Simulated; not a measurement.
# O8As4Rb4, a composed functional: a self-consistent calculation at fixed positions

Program: an electronic-structure code (development build), plane waves with its own PAW datasets. The cell is strained, with displaced atoms. It was generated, and needn't be a real material.

## Input

Lengths are in Å, energies in eV and positions fractional. Keys for the starting density, mixing and convergence are left out.

```yaml
crystal:
  lattice:
    - [7.262874, 0.024771, 0.013709]
    - [0.026315, 7.833823, -0.0225]
    - [0.010166, -0.015705, 5.397866]
  atoms:
    - { symbol: O, position: [0.255196, 0.047435, 0.289051] }
    - { symbol: O, position: [0.743715, 0.929986, 0.763725] }
    - { symbol: O, position: [0.245925, 0.469289, 0.715386] }
    - { symbol: O, position: [0.722551, 0.551159, 0.214525] }
    - { symbol: As, position: [0.145507, 0.841842, 0.246806] }
    - { symbol: As, position: [0.8565, 0.149938, 0.739041] }
    - { symbol: As, position: [0.143852, 0.627838, 0.769146] }
    - { symbol: As, position: [0.840716, 0.386099, 0.245235] }
    - { symbol: Rb, position: [0.40423, 0.399973, 0.262912] }
    - { symbol: Rb, position: [0.647385, 0.628373, 0.725686] }
    - { symbol: Rb, position: [0.375759, 0.088722, 0.726233] }
    - { symbol: Rb, position: [0.627686, 0.89393, 0.247978] }
    - { symbol: O, position: [0.249304, 0.74986, 0.978768] }
    - { symbol: O, position: [0.744078, 0.248432, 0.462953] }
    - { symbol: O, position: [0.733556, 0.249145, 0.001572] }
    - { symbol: O, position: [0.264626, 0.743295, 0.48796] }
kpoints:
  mp_grid: { grid: [3, 3, 4], shift: [0.5, 0.0, 0.0] }
magnetization:
  spin_polarized: false
scf:
  occupations: { method: fermi_dirac }
  lower_state_search: "off"
hamiltonian:
  pseudopotentials: { kind: paw }
  xc: { exchange: rpw86, correlation: none }
basis:
  ecutwfc: 420
```

## Result

- Free energy: -36919.8751 eV per cell, -2307.4922 eV per atom (its zero depends on the PAW datasets)
- Energy extrapolated to zero smearing: -36919.8751 eV per cell
- Valence electrons: 144
- k-points at the start of the run: 19
- Spin: not polarised

Electrons near each atom are the smooth valence density's integral over a sphere (radii in Å: O 0.95, As 1.40, Rb 1.40). The spheres may overlap, only waves up to 11 Å⁻¹ are summed, and the values aren't ionic charges.

| Atom | Electrons |
|---|---|
| O 1 | 5.66 |
| O 2 | 5.60 |
| O 3 | 6.09 |
| O 4 | 5.95 |
| As 5 | 15.27 |
| As 6 | 14.56 |
| As 7 | 16.60 |
| As 8 | 16.01 |
| Rb 9 | 7.49 |
| Rb 10 | 7.51 |
| Rb 11 | 7.48 |
| Rb 12 | 7.49 |
| O 13 | 5.95 |
| O 14 | 5.82 |
| O 15 | 5.76 |
| O 16 | 5.80 |

Long-wave Fourier components of the smooth valence density, as the integral over the cell of the density times exp(-iG·r), in electrons:

| h k l | d, Å | Re | Im |
|---|---|---|---|
| 0 1 0 | 7.834 | -3.77 | 4.54 |
| 1 0 0 | 7.263 | 8.68 | 2.41 |
| 0 0 1 | 5.398 | -1.97 | -1.19 |
| 1 1 0 | 5.344 | 32.3 | -0.11 |
| 1 -1 0 | 5.308 | -35.9 | -2.55 |
| 0 1 -1 | 4.457 | -1.44 | 0.78 |
| 0 1 1 | 4.433 | -2.38 | 4.71 |
| 1 0 1 | 4.340 | 4.48 | 6.26 |
| 1 0 -1 | 4.324 | -0.13 | -0.41 |
| 0 2 0 | 3.917 | -5.73 | -1.04 |
| 1 1 -1 | 3.800 | 28.4 | 6.24 |
| 1 -1 1 | 3.797 | -35.9 | -1.91 |
| 1 1 1 | 3.796 | -27.0 | -2.97 |
| 1 -1 -1 | 3.772 | 30.9 | -1.28 |

This state isn't known to be the ground state.
